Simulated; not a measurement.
# Ni2F4, r2SCANh: a self-consistent calculation at fixed positions

Program: an electronic-structure code (development build), plane waves with its own PAW datasets. The cell is a known structure type with other elements put in, at an estimated volume. It was generated, and needn't be a real material.

## Input

Lengths are in Å, energies in eV and positions fractional. Keys for the starting density, mixing and convergence are left out.

```yaml
crystal:
  lattice:
    - [4.80416269, 0.0, 0.0]
    - [0.0, 4.80416269, 0.0]
    - [0.0, 0.0, 3.28039261]
  atoms:
    - { symbol: Ni, position: [0.0, 0.0, 0.0], spin: 2.0 }
    - { symbol: Ni, position: [0.5, 0.5, 0.5], spin: -2.0 }
    - { symbol: F, position: [0.302, 0.302, 0.0], spin: 0.0 }
    - { symbol: F, position: [0.198, 0.802, 0.5], spin: 0.0 }
    - { symbol: F, position: [0.698, 0.698, 0.0], spin: 0.0 }
    - { symbol: F, position: [0.802, 0.198, 0.5], spin: 0.0 }
kpoints:
  mp_grid: { grid: [2, 2, 3], shift: [0, 0, 0] }
magnetization:
  spin_polarized: true
scf:
  occupations: { method: fermi_dirac, width: 0.0101 }
hamiltonian:
  pseudopotentials: { kind: paw }
  xc: r2scanh
basis:
  ecutwfc: 500
```

## Result

The hybrid ran on the mesh above. Its free energy and density were then corrected to a 4×4×6 mesh, by adding the change that an r2SCAN run showed between the two meshes.

- Free energy: -14929.2481 eV per cell, -2488.2080 eV per atom (its zero depends on the PAW datasets)
- Valence electrons: 64
- k-points at the start of the run: 6
- Spin: collinear
- Total spin moment of the cell: about 0.0 μB

Electrons near each atom are the smooth valence density's integral over a sphere (radii in Å: Ni 1.38, F 0.96). The spheres may overlap, only waves up to 11 Å⁻¹ are summed, and the values aren't ionic charges. The spin moments are the program's own, from other spheres that don't overlap.

| Atom | Electrons | Spin moment, μB |
|---|---|---|
| Ni 1 | 17.10 | 1.77 |
| Ni 2 | 17.10 | -1.77 |
| F 3 | 6.75 | -0.03 |
| F 4 | 6.75 | 0.03 |
| F 5 | 6.75 | -0.03 |
| F 6 | 6.75 | 0.03 |

Long-wave Fourier components of the smooth valence density, as its integral over the cell times exp(-iG·r), in electrons:

| h k l | d, Å | Re | Im |
|---|---|---|---|
| 1 1 0 | 3.397 | 30.4 | 0.00 |
| 1 -1 0 | 3.397 | 30.4 | 0.00 |
| 0 1 1 | 2.709 | 18.8 | 0.00 |
| 0 1 -1 | 2.709 | 18.8 | 0.00 |
| 1 0 1 | 2.709 | 18.8 | 0.00 |
| 1 0 -1 | 2.709 | 18.8 | 0.00 |
| 0 2 0 | 2.402 | 8.83 | 0.00 |
| 2 0 0 | 2.402 | 8.83 | 0.00 |
| 1 1 1 | 2.360 | -16.8 | 0.00 |
| 1 1 -1 | 2.360 | -16.8 | 0.00 |
| 1 -1 1 | 2.360 | 16.8 | 0.00 |
| 1 -1 -1 | 2.360 | 16.8 | 0.00 |
| 1 2 0 | 2.148 | 9.91 | 0.00 |
| 1 -2 0 | 2.148 | -9.91 | 0.00 |

This state isn't known to be the ground state.
